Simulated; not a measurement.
# Ga3Ge4Li4, a composed functional: a self-consistent calculation at fixed positions

Program: an electronic-structure code (development build), plane waves with its own PAW datasets. The cell is a crystal's, with a point defect. It was generated, and needn't be a real material.

## Input

Lengths are in Å, energies in eV and positions fractional. Keys for the starting density, mixing and convergence are left out.

```yaml
crystal:
  lattice:
    - [6.293093, 3.573849, -0.042751]
    - [-2.128695, 3.627538, 0.031623]
    - [-0.060417, 0.024444, 6.774208]
  atoms:
    - { symbol: Ga, position: [0.708795, 0.005433, 0.044044] }
    - { symbol: Ga, position: [0.343377, 0.97555, 0.543084] }
    - { symbol: Ga, position: [0.807113, 0.465384, 0.532873] }
    - { symbol: Ge, position: [0.149741, 0.516985, 0.416089] }
    - { symbol: Ge, position: [0.638801, 0.976217, 0.512546] }
    - { symbol: Ge, position: [0.323023, 0.956947, 0.927831] }
    - { symbol: Ge, position: [0.859771, 0.447046, 0.885741] }
    - { symbol: Li, position: [0.011652, 0.025088, 0.247693] }
    - { symbol: Li, position: [0.502274, 0.511208, 0.212451] }
    - { symbol: Li, position: [0.99313, 0.012269, 0.720361] }
    - { symbol: Li, position: [0.507891, 0.522587, 0.774627] }
kpoints:
  mp_grid: { grid: [3, 4, 3], shift: [0.5, 0.5, 0.0] }
magnetization:
  spin_polarized: false
scf:
  occupations: { method: fermi_dirac, width: 0.0233 }
  lower_state_search: "off"
hamiltonian:
  pseudopotentials: { kind: paw }
  xc: { exchange: { rpw86: 0.86, b88: 0.14 }, correlation: lyp }
basis:
  ecutwfc: 420
```

## Result

- Free energy: -29549.4103 eV per cell, -2686.3100 eV per atom (its zero depends on the PAW datasets)
- Energy extrapolated to zero smearing: -29549.4058 eV per cell
- Valence electrons: 107
- k-points at the start of the run: 18
- Spin: not polarised

Electrons near each atom are the smooth valence density's integral over a sphere (radii in Å: Ga 1.40, Ge 1.40, Li 1.40). The spheres may overlap, only waves up to 11 Å⁻¹ are summed, and the values aren't ionic charges.

| Atom | Electrons |
|---|---|
| Ga 1 | 12.02 |
| Ga 2 | 12.39 |
| Ga 3 | 12.33 |
| Ge 4 | 12.91 |
| Ge 5 | 13.27 |
| Ge 6 | 12.76 |
| Ge 7 | 13.06 |
| Li 8 | 2.69 |
| Li 9 | 2.48 |
| Li 10 | 2.78 |
| Li 11 | 2.81 |

Long-wave Fourier components of the smooth valence density, as its integral over the cell times exp(-iG·r), in electrons:

| h k l | d, Å | Re | Im |
|---|---|---|---|
| 1 0 0 | 7.236 | -3.68 | 10.8 |
| 0 0 1 | 6.773 | -13.7 | 11.0 |
| 1 0 -1 | 4.974 | 4.66 | 7.29 |
| 1 0 1 | 4.916 | -3.38 | 4.02 |
| 0 1 0 | 4.205 | 10.8 | 1.17 |
| 1 -1 0 | 3.658 | -36.2 | -1.89 |
| 2 0 0 | 3.618 | -25.7 | 8.65 |
| 1 1 0 | 3.614 | -19.0 | -14.6 |
| 0 1 1 | 3.597 | 9.86 | -0.34 |
| 0 1 -1 | 3.549 | 7.51 | -4.03 |
| 0 0 2 | 3.387 | 41.2 | 10.8 |
| 1 -1 -1 | 3.244 | -8.10 | 5.09 |
| 2 0 -1 | 3.207 | 19.9 | 16.4 |
| 1 1 1 | 3.198 | 32.1 | -5.82 |

This state isn't known to be the ground state.
